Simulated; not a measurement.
# O4H2Cr2, PBE +U: a self-consistent calculation at fixed positions

Program: an electronic-structure code (development build), plane waves with its own PAW datasets. The cell matches entry 1534363 of the Crystallography Open Database, at 0.989 times its volume per atom.

## Input

Lengths are in Å, energies in eV and positions fractional. Keys for the starting density, mixing and convergence are left out.

```yaml
crystal:
  lattice:
    - [4.8552451, 0.0, 0.0]
    - [0.0, 4.31621625, 0.0]
    - [0.0, 0.0, 2.95220424]
  atoms:
    - { symbol: O, position: [0.616, 0.991, 0.0] }
    - { symbol: O, position: [0.116, 0.009, 0.5] }
    - { symbol: H, position: [0.492, 0.178, 0.0] }
    - { symbol: H, position: [0.992, 0.822, 0.5] }
    - { symbol: Cr, position: [0.0, 0.25, 0.0] }
    - { symbol: Cr, position: [0.5, 0.75, 0.5] }
    - { symbol: O, position: [0.306, 0.486, 0.0] }
    - { symbol: O, position: [0.806, 0.514, 0.5] }
kpoints:
  mp_grid: { grid: [4, 4, 6], shift: [0.0, 0.5, 0.5] }
magnetization:
  spin_polarized: true
scf:
  occupations: { method: cold, width: 0.0404 }
hamiltonian:
  pseudopotentials: { kind: paw }
  xc: pbe
  hubbard:
    projectors: all-electron-ortho-atomic
    sites: [{ species: Cr, l: d, u_eff: 2.03 }]
basis:
  ecutwfc: 420
```

## Result

- Free energy: -9056.4330 eV per cell, -1132.0541 eV per atom (its zero depends on the PAW datasets)
- Energy extrapolated to zero smearing: -9056.4330 eV per cell
- Valence electrons: 54
- k-points at the start of the run: 48 (the crystal's symmetry wasn't imposed)
- Spin: collinear
- Total spin moment of the cell: about 0.0 μB

Electrons near each atom are the smooth valence density's integral over a sphere (radii in Å: O 0.95, H 0.66, Cr 1.40). The spheres may overlap, only waves up to 11 Å⁻¹ are summed, and the values aren't ionic charges. The spin moments are the program's own, from other spheres that don't overlap.

| Atom | Electrons | Spin moment, μB |
|---|---|---|
| O 1 | 5.98 | 0.00 |
| O 2 | 5.98 | 0.00 |
| H 3 | 0.99 | 0.00 |
| H 4 | 0.99 | 0.00 |
| Cr 5 | 14.36 | 2.18 |
| Cr 6 | 14.36 | -2.18 |
| O 7 | 5.77 | 0.02 |
| O 8 | 5.77 | -0.02 |

Long-wave Fourier components of the smooth valence density, as the integral over the cell of the density times exp(-iG·r), in electrons:

| h k l | d, Å | Re | Im |
|---|---|---|---|
| 0 1 0 | 4.316 | 0.48 | 0.00 |
| 1 1 0 | 3.226 | -1.17 | -18.5 |
| 1 -1 0 | 3.226 | 1.17 | 18.5 |
| 1 0 1 | 2.522 | 6.97 | -2.24 |
| 1 0 -1 | 2.522 | 6.97 | -2.24 |
| 0 1 1 | 2.437 | 0.00 | -17.0 |
| 0 1 -1 | 2.437 | 0.00 | -17.0 |
| 2 0 0 | 2.428 | 11.8 | -2.60 |
| 1 1 1 | 2.178 | -3.11 | 10.8 |
| 1 1 -1 | 2.178 | -3.11 | 10.8 |
| 1 -1 1 | 2.178 | -3.11 | 10.8 |
| 1 -1 -1 | 2.178 | -3.11 | 10.8 |
| 0 2 0 | 2.158 | -1.48 | 0.00 |
| 2 1 0 | 2.116 | 6.09 | -10.7 |

This state isn't known to be the ground state.
